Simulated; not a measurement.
# Mg2Be4N4, r2SCAN: a self-consistent calculation at fixed positions

Program: an electronic-structure code (development build), plane waves with its own PAW datasets. The cell is a crystal's, with a point defect. It was generated, and needn't be a real material.

## Input

Lengths are in Å, energies in eV and positions fractional. Keys for the starting density, mixing and convergence are left out.

```yaml
crystal:
  lattice:
    - [4.46648, 2.570951, 0.001996]
    - [-1.494349, 2.580517, 0.006882]
    - [-0.004206, 0.011253, 5.145672]
  atoms:
    - { symbol: Mg, position: [0.983264, 0.023613, 0.017681] }
    - { symbol: Mg, position: [0.5174, 0.505697, 0.996752] }
    - { symbol: Be, position: [0.194143, 0.451953, 0.250987] }
    - { symbol: "N", position: [0.67696, 0.995115, 0.288654] }
    - { symbol: "N", position: [0.333175, 0.016057, 0.701674] }
    - { symbol: "N", position: [0.836922, 0.487681, 0.72055] }
    - { symbol: Be, position: [0.143792, 0.512178, 0.615084] }
    - { symbol: Be, position: [0.687973, 0.983782, 0.639915] }
    - { symbol: Be, position: [0.328716, 0.995765, 0.386716] }
    - { symbol: "N", position: [0.850064, 0.467583, 0.38491] }
kpoints:
  mp_grid: { grid: [4, 6, 4], shift: [0.5, 0.0, 0.5] }
magnetization:
  spin_polarized: false
scf:
  occupations: { method: fermi_dirac }
  lower_state_search: "off"
hamiltonian:
  pseudopotentials: { kind: paw }
  xc: r2scan
basis:
  ecutwfc: 500
```

## Result

- Free energy: -5761.2204 eV per cell, -576.1220 eV per atom (its zero depends on the PAW datasets)
- Energy extrapolated to zero smearing: -5761.1920 eV per cell
- Valence electrons: 48
- k-points at the start of the run: 48
- Spin: not polarised

Electrons near each atom are the smooth valence density's integral over a sphere (radii in Å: Mg 1.40, Be 1.31, N 1.02). The spheres may overlap, only waves up to 11 Å⁻¹ are summed, and the values aren't ionic charges.

| Atom | Electrons |
|---|---|
| Mg 1 | 9.68 |
| Mg 2 | 9.50 |
| Be 3 | 3.03 |
| N 4 | 4.92 |
| N 5 | 5.07 |
| N 6 | 5.16 |
| Be 7 | 3.45 |
| Be 8 | 3.48 |
| Be 9 | 3.53 |
| N 10 | 4.79 |

Long-wave Fourier components of the smooth valence density, as the integral over the cell of the density times exp(-iG·r), in electrons:

| h k l | d, Å | Re | Im |
|---|---|---|---|
| 1 0 0 | 5.154 | 0.82 | 6.57 |
| 0 0 1 | 5.146 | 7.93 | 0.19 |
| 1 0 1 | 3.643 | 2.90 | -1.06 |
| 1 0 -1 | 3.640 | -4.49 | 0.30 |
| 0 1 0 | 2.982 | 0.07 | -2.05 |
| 0 1 1 | 2.585 | 0.62 | -2.09 |
| 1 -1 0 | 2.584 | 6.14 | -2.53 |
| 1 1 0 | 2.578 | 6.56 | -5.70 |
| 2 0 0 | 2.577 | 6.37 | 5.01 |
| 0 1 -1 | 2.575 | 0.70 | 1.51 |
| 0 0 2 | 2.573 | 4.92 | -0.14 |
| 1 -1 -1 | 2.312 | 9.08 | 3.72 |
| 1 1 1 | 2.309 | 19.3 | -0.36 |
| 1 -1 1 | 2.306 | 20.3 | 1.79 |

This state isn't known to be the ground state.
